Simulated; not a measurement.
# Pb4Sb4Cl4O8, PBE: a self-consistent calculation at fixed positions

Program: an electronic-structure code (development build), plane waves with its own PAW datasets. The cell is a crystal's, with a point defect. It was generated, and needn't be a real material.

## Input

Lengths are in Å, energies in eV and positions fractional. Keys for the starting density, mixing and convergence are left out.

```yaml
crystal:
  lattice:
    - [5.584708, 0.144941, 0.024884]
    - [2.609779, -5.870876, -5.514654]
    - [-2.65817, 5.854748, -5.521414]
  atoms:
    - { symbol: Pb, position: [0.360315, 0.51013, 0.27758] }
    - { symbol: Pb, position: [0.395243, 0.988218, 0.768306] }
    - { symbol: Pb, position: [0.657141, 0.005428, 0.247994] }
    - { symbol: Pb, position: [0.600553, 0.526169, 0.740204] }
    - { symbol: Sb, position: [0.092497, 0.295238, 0.436244] }
    - { symbol: Sb, position: [0.0639, 0.815434, 0.957788] }
    - { symbol: Cl, position: [0.914521, 0.208327, 0.053672] }
    - { symbol: Sb, position: [0.926103, 0.700926, 0.52992] }
    - { symbol: O, position: [0.195311, 0.018381, 0.984736] }
    - { symbol: O, position: [0.21172, 0.477719, 0.498968] }
    - { symbol: O, position: [0.808955, 0.256749, 0.242858] }
    - { symbol: O, position: [0.778087, 0.757975, 0.757111] }
    - { symbol: O, position: [0.760345, 0.983087, 0.981925] }
    - { symbol: O, position: [0.783808, 0.512427, 0.512958] }
    - { symbol: O, position: [0.231766, 0.248811, 0.235255] }
    - { symbol: O, position: [0.247472, 0.751115, 0.765121] }
    - { symbol: Cl, position: [0.746283, 0.611875, 0.119388] }
    - { symbol: Sb, position: [0.738796, 0.131884, 0.61129] }
    - { symbol: Cl, position: [0.254943, 0.874242, 0.397508] }
    - { symbol: Cl, position: [0.245338, 0.371209, 0.883706] }
kpoints:
  mp_grid: { grid: [4, 3, 3], shift: [0.5, 0.5, 0.5] }
magnetization:
  spin_polarized: false
scf:
  occupations: { method: fermi_dirac }
  lower_state_search: "off"
hamiltonian:
  pseudopotentials: { kind: paw }
  xc: pbe
basis:
  ecutwfc: 420
```

## Result

- Free energy: -82413.5600 eV per cell, -4120.6780 eV per atom (its zero depends on the PAW datasets)
- Energy extrapolated to zero smearing: -82413.4366 eV per cell
- Valence electrons: 192
- k-points at the start of the run: 18
- Spin: not polarised

Electrons near each atom are the smooth valence density's integral over a sphere (radii in Å: Pb 1.40, Sb 1.40, Cl 1.28, O 0.95). The spheres may overlap, only waves up to 11 Å⁻¹ are summed, and the values aren't ionic charges.

| Atom | Electrons |
|---|---|
| Pb 1 | 11.84 |
| Pb 2 | 11.94 |
| Pb 3 | 11.82 |
| Pb 4 | 11.87 |
| Sb 5 | 13.78 |
| Sb 6 | 13.55 |
| Cl 7 | 6.26 |
| Sb 8 | 13.18 |
| O 9 | 5.62 |
| O 10 | 5.87 |
| O 11 | 5.69 |
| O 12 | 5.68 |
| O 13 | 5.72 |
| O 14 | 5.73 |
| O 15 | 5.61 |
| O 16 | 5.66 |
| Cl 17 | 6.18 |
| Sb 18 | 12.97 |
| Cl 19 | 6.20 |
| Cl 20 | 6.17 |

Long-wave Fourier components of the smooth valence density, as its integral over the cell times exp(-iG·r), in electrons:

| h k l | d, Å | Re | Im |
|---|---|---|---|
| 0 1 0 | 8.089 | 3.86 | 3.18 |
| 0 0 1 | 8.068 | -12.6 | 5.46 |
| 0 1 -1 | 5.929 | 45.5 | 2.92 |
| 0 1 1 | 5.518 | 0.76 | 14.7 |
| 1 0 0 | 5.153 | 13.4 | 3.66 |
| 1 0 -1 | 4.996 | 1.49 | 0.45 |
| 1 1 0 | 4.961 | -2.09 | 9.90 |
| 1 1 -1 | 4.949 | 8.75 | -5.98 |
| 0 2 0 | 4.045 | 7.37 | -2.79 |
| 0 0 2 | 4.034 | -2.65 | 5.54 |
| 1 -1 0 | 3.915 | 1.17 | 4.20 |
| 1 0 1 | 3.893 | -7.62 | -11.1 |
| 1 -1 -1 | 3.784 | -16.2 | -5.44 |
| 1 1 1 | 3.749 | 18.8 | 2.09 |

This state isn't known to be the ground state.
